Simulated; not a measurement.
# RuSr2H6, r2SCAN: a self-consistent calculation at fixed positions

Program: an electronic-structure code (development build), plane waves with its own PAW datasets. The cell matches entry 1541263 of the Crystallography Open Database, at 1.039 times its volume per atom.

## Input

Lengths are in Å, energies in eV and positions fractional. Keys for the starting density, mixing and convergence are left out.

```yaml
crystal:
  lattice:
    - [0.0, 3.84897, 3.84897]
    - [3.84897, 0.0, 3.84897]
    - [3.84897, 3.84897, 0.0]
  atoms:
    - { symbol: Ru, position: [0.0, 0.0, 0.0] }
    - { symbol: Sr, position: [0.25, 0.25, 0.25] }
    - { symbol: Sr, position: [0.75, 0.75, 0.75] }
    - { symbol: H, position: [0.777, 0.223, 0.223] }
    - { symbol: H, position: [0.223, 0.777, 0.223] }
    - { symbol: H, position: [0.223, 0.777, 0.777] }
    - { symbol: H, position: [0.777, 0.223, 0.777] }
    - { symbol: H, position: [0.223, 0.223, 0.777] }
    - { symbol: H, position: [0.777, 0.777, 0.223] }
kpoints:
  mp_grid: { grid: [4, 4, 4], shift: [0.0, 0.0, 0.0] }
magnetization:
  spin_polarized: false
scf:
  occupations: { method: fermi_dirac, width: 0.012 }
  lower_state_search: "off"
hamiltonian:
  pseudopotentials: { kind: paw }
  xc: r2scan
basis:
  ecutwfc: 500
```

## Result

- Free energy: -13102.8972 eV per cell, -1455.8775 eV per atom (its zero depends on the PAW datasets)
- Energy extrapolated to zero smearing: -13102.8972 eV per cell
- Valence electrons: 42
- k-points at the start of the run: 8
- Spin: not polarised

Electrons near each atom are the smooth valence density's integral over a sphere (radii in Å: Ru 1.40, Sr 1.40, H 0.66). The spheres may overlap, only waves up to 11 Å⁻¹ are summed, and the values aren't ionic charges.

| Atom | Electrons |
|---|---|
| Ru 1 | 15.64 |
| Sr 2 | 8.00 |
| Sr 3 | 8.00 |
| H 4 | 0.69 |
| H 5 | 0.69 |
| H 6 | 0.69 |
| H 7 | 0.69 |
| H 8 | 0.69 |
| H 9 | 0.69 |

Long-wave Fourier components of the smooth valence density, as its integral over the cell times exp(-iG·r), in electrons:

| h k l | d, Å | Re | Im |
|---|---|---|---|
| 0 0 1 | 4.444 | 13.6 | 0.00 |
| 0 1 0 | 4.444 | 13.6 | 0.00 |
| 1 0 0 | 4.444 | 13.6 | 0.00 |
| 1 1 1 | 4.444 | 13.6 | 0.00 |
| 0 1 1 | 3.849 | 1.63 | 0.00 |
| 1 0 1 | 3.849 | 1.63 | 0.00 |
| 1 1 0 | 3.849 | 1.63 | 0.00 |
| 0 1 -1 | 2.722 | 15.7 | 0.00 |
| 1 0 -1 | 2.722 | 15.7 | 0.00 |
| 1 1 2 | 2.722 | 15.7 | 0.00 |
| 1 -1 0 | 2.722 | 15.7 | 0.00 |
| 1 2 1 | 2.722 | 15.7 | 0.00 |
| 2 1 1 | 2.722 | 15.7 | 0.00 |
| 0 1 2 | 2.321 | 6.86 | 0.00 |

This state isn't known to be the ground state.
